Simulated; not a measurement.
# ReC3, a composed functional: a self-consistent calculation at fixed positions

Program: an electronic-structure code (development build), plane waves with its own PAW datasets. The cell is a known structure type with other elements put in, then strained and with its atoms displaced. It was generated, and needn't be a real material.

## Input

Lengths are in Å, energies in eV and positions fractional. Keys for the starting density, mixing and convergence are left out.

```yaml
crystal:
  lattice:
    - [3.672082, -0.000476, 0.023609]
    - [-0.000476, 3.700754, 0.000182]
    - [0.023609, 0.000182, 3.699605]
  atoms:
    - { symbol: Re, position: [0.989947, 0.985966, 0.009247] }
    - { symbol: C, position: [0.515313, 0.994566, 0.000427] }
    - { symbol: C, position: [0.999149, 0.495564, 0.99577] }
    - { symbol: C, position: [0.993971, 0.003404, 0.499478] }
kpoints:
  mp_grid: { grid: [3, 3, 3], shift: [0, 0, 0] }
magnetization:
  spin_polarized: false
scf:
  occupations: { method: fermi_dirac }
hamiltonian:
  pseudopotentials: { kind: paw }
  xc:
    exchange: pbe
    correlation: pbe
    exx: { coeff: 0.281, omega: 0.332 }
basis:
  ecutwfc: 420
```

## Result

The hybrid ran on the mesh above. Its free energy and density were then corrected to a 5×5×5 mesh, by adding the change that a PBE run showed between the two meshes.

- Free energy: -11609.9795 eV per cell, -2902.4949 eV per atom (its zero depends on the PAW datasets)
- Valence electrons: 27
- k-points at the start of the run: 14
- Spin: not polarised

Electrons near each atom are the smooth valence density's integral over a sphere (radii in Å: Re 1.40, C 1.06). The spheres may overlap, only waves up to 11 Å⁻¹ are summed, and the values aren't ionic charges.

| Atom | Electrons |
|---|---|
| Re 1 | 16.11 |
| C 2 | 4.03 |
| C 3 | 3.94 |
| C 4 | 3.95 |

Long-wave Fourier components of the smooth valence density, as its integral over the cell times exp(-iG·r), in electrons:

| h k l | d, Å | Re | Im |
|---|---|---|---|
| 0 1 0 | 3.701 | 12.7 | 0.88 |
| 0 0 1 | 3.699 | 12.7 | -0.56 |
| 1 0 0 | 3.672 | 12.7 | 1.04 |
| 1 0 1 | 2.623 | 5.23 | 0.24 |
| 0 1 1 | 2.616 | 5.19 | 0.20 |
| 0 1 -1 | 2.616 | 5.12 | 1.16 |
| 1 -1 0 | 2.607 | 5.18 | 0.25 |
| 1 1 0 | 2.606 | 5.09 | 1.21 |
| 1 0 -1 | 2.590 | 5.07 | 0.98 |
| 1 -1 1 | 2.140 | 1.10 | -0.30 |
| 1 1 1 | 2.140 | 1.09 | 0.50 |
| 1 -1 -1 | 2.122 | 1.09 | 0.37 |
| 1 1 -1 | 2.121 | 0.98 | 1.16 |
| 0 2 0 | 1.850 | 6.63 | 0.69 |

This state isn't known to be the ground state.
